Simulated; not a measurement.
# VP, PBE +U: a self-consistent calculation at fixed positions

Program: an electronic-structure code (development build), plane waves with its own PAW datasets. The cell is a known structure type with other elements put in, at an estimated volume. It was generated, and needn't be a real material.

## Input

Lengths are in Å, energies in eV and positions fractional. Keys for the starting density, mixing and convergence are left out.

```yaml
crystal:
  lattice:
    - [0.0, 2.75637449, 2.75637449]
    - [2.75637449, 0.0, 2.75637449]
    - [2.75637449, 2.75637449, 0.0]
  atoms:
    - { symbol: V, position: [0.0, 0.0, 0.0], spin: 2.0 }
    - { symbol: P, position: [0.25, 0.25, 0.25] }
kpoints:
  mp_grid: { grid: [6, 6, 6], shift: [0.0, 0.0, 0.0] }
magnetization:
  spin_polarized: true
scf:
  occupations: { method: gaussian, width: 0.044 }
hamiltonian:
  pseudopotentials: { kind: paw }
  xc: pbe
  hubbard:
    sites: [{ species: V, l: d, u_eff: 2.84 }]
    projectors: all-electron-ortho-atomic
basis:
  ecutwfc: 420
```

## Result

- Free energy: -3665.9686 eV per cell, -1832.9843 eV per atom (its zero depends on the PAW datasets)
- Energy extrapolated to zero smearing: -3665.9682 eV per cell
- Valence electrons: 18
- k-points at the start of the run: 16
- Spin: collinear
- Total spin moment of the cell: about 2.0 μB

Electrons near each atom are the smooth valence density's integral over a sphere (radii in Å: V 1.40, P 1.39). The spheres may overlap, only waves up to 11 Å⁻¹ are summed, and the values aren't ionic charges. The spin moments are the program's own, from other spheres that don't overlap.

| Atom | Electrons | Spin moment, μB |
|---|---|---|
| V 1 | 12.14 | 1.94 |
| P 2 | 4.80 | -0.22 |

Eigenvalues of the Hubbard occupation matrices (spin up; spin down):

- V 1 3d: 0.42 0.42 0.42 0.91 0.91; 0.06 0.06 0.17 0.17 0.17

Long-wave Fourier components of the smooth valence density, as the integral over the cell of the density times exp(-iG·r), in electrons:

| h k l | d, Å | Re | Im |
|---|---|---|---|
| 0 1 0 | 3.183 | 8.62 | -2.13 |
| 1 0 0 | 3.183 | 8.62 | -2.13 |
| 0 0 1 | 3.183 | 8.62 | -2.13 |
| 1 1 1 | 3.183 | 8.62 | 2.13 |
| 0 1 1 | 2.756 | 6.36 | 0.00 |
| 1 0 1 | 2.756 | 6.36 | 0.00 |
| 1 1 0 | 2.756 | 6.36 | 0.00 |
| 0 1 -1 | 1.949 | 5.83 | 0.00 |
| 1 0 -1 | 1.949 | 5.83 | 0.00 |
| 1 1 2 | 1.949 | 5.83 | 0.00 |
| 1 2 1 | 1.949 | 5.83 | 0.00 |
| 1 -1 0 | 1.949 | 5.83 | 0.00 |
| 2 1 1 | 1.949 | 5.83 | 0.00 |
| 0 2 1 | 1.662 | 4.48 | -0.15 |

This state isn't known to be the ground state.
